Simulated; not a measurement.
# TbAl2Li2, PBE: a self-consistent calculation at fixed positions

Program: an electronic-structure code (development build), plane waves with its own PAW datasets. The cell is a known structure type with other elements put in, then strained and with its atoms displaced. It was generated, and needn't be a real material.

## Input

Lengths are in Å, energies in eV and positions fractional. Keys for the starting density, mixing and convergence are left out.

```yaml
crystal:
  lattice:
    - [3.972497, -0.002318, -0.036254]
    - [-1.988256, 3.48108, 0.02823]
    - [-0.056981, 0.018336, 6.306107]
  atoms:
    - { symbol: Tb, position: [0.951528, 0.931212, 0.972529] }
    - { symbol: Al, position: [0.40958, 0.692787, 0.639029] }
    - { symbol: Al, position: [0.783107, 0.386406, 0.33476] }
    - { symbol: Li, position: [0.284084, 0.730039, 0.239859] }
    - { symbol: Li, position: [0.635844, 0.28996, 0.748269] }
kpoints:
  mp_grid: { grid: [5, 5, 3], shift: [0.0, 0.0, 0.0] }
magnetization:
  spin_polarized: false
scf:
  occupations: { method: gaussian, width: 0.0946 }
  lower_state_search: "off"
hamiltonian:
  pseudopotentials: { kind: paw }
  xc: pbe
basis:
  ecutwfc: 420
```

## Result

- Free energy: -11419.0414 eV per cell, -2283.8083 eV per atom (its zero depends on the PAW datasets)
- Energy extrapolated to zero smearing: -11418.9483 eV per cell
- Valence electrons: 31
- k-points at the start of the run: 38
- Spin: not polarised

Electrons near each atom are the smooth valence density's integral over a sphere (radii in Å: Tb 1.40, Al 1.40, Li 1.40). The spheres may overlap, only waves up to 11 Å⁻¹ are summed, and the values aren't ionic charges.

| Atom | Electrons |
|---|---|
| Tb 1 | 17.02 |
| Al 2 | 2.13 |
| Al 3 | 2.12 |
| Li 4 | 3.43 |
| Li 5 | 3.35 |

Long-wave Fourier components of the smooth valence density, as its integral over the cell times exp(-iG·r), in electrons:

| h k l | d, Å | Re | Im |
|---|---|---|---|
| 0 0 1 | 6.305 | 14.0 | 2.67 |
| 0 1 0 | 3.480 | 10.0 | 5.76 |
| 1 -1 0 | 3.451 | 8.81 | -2.29 |
| 1 0 0 | 3.448 | 9.96 | 3.78 |
| 0 0 2 | 3.153 | 7.09 | 3.74 |
| 0 1 1 | 3.054 | 12.9 | 6.74 |
| 1 -1 -1 | 3.051 | 9.96 | -4.62 |
| 1 0 -1 | 3.042 | 14.4 | 2.80 |
| 0 1 -1 | 3.039 | 8.64 | 2.99 |
| 1 0 1 | 3.009 | 7.90 | 3.79 |
| 1 -1 1 | 3.004 | 13.2 | 1.44 |
| 1 -1 -2 | 2.350 | 10.8 | -3.76 |
| 0 1 2 | 2.343 | 7.43 | 6.56 |
| 1 0 -2 | 2.342 | 10.9 | -0.16 |

This state isn't known to be the ground state.
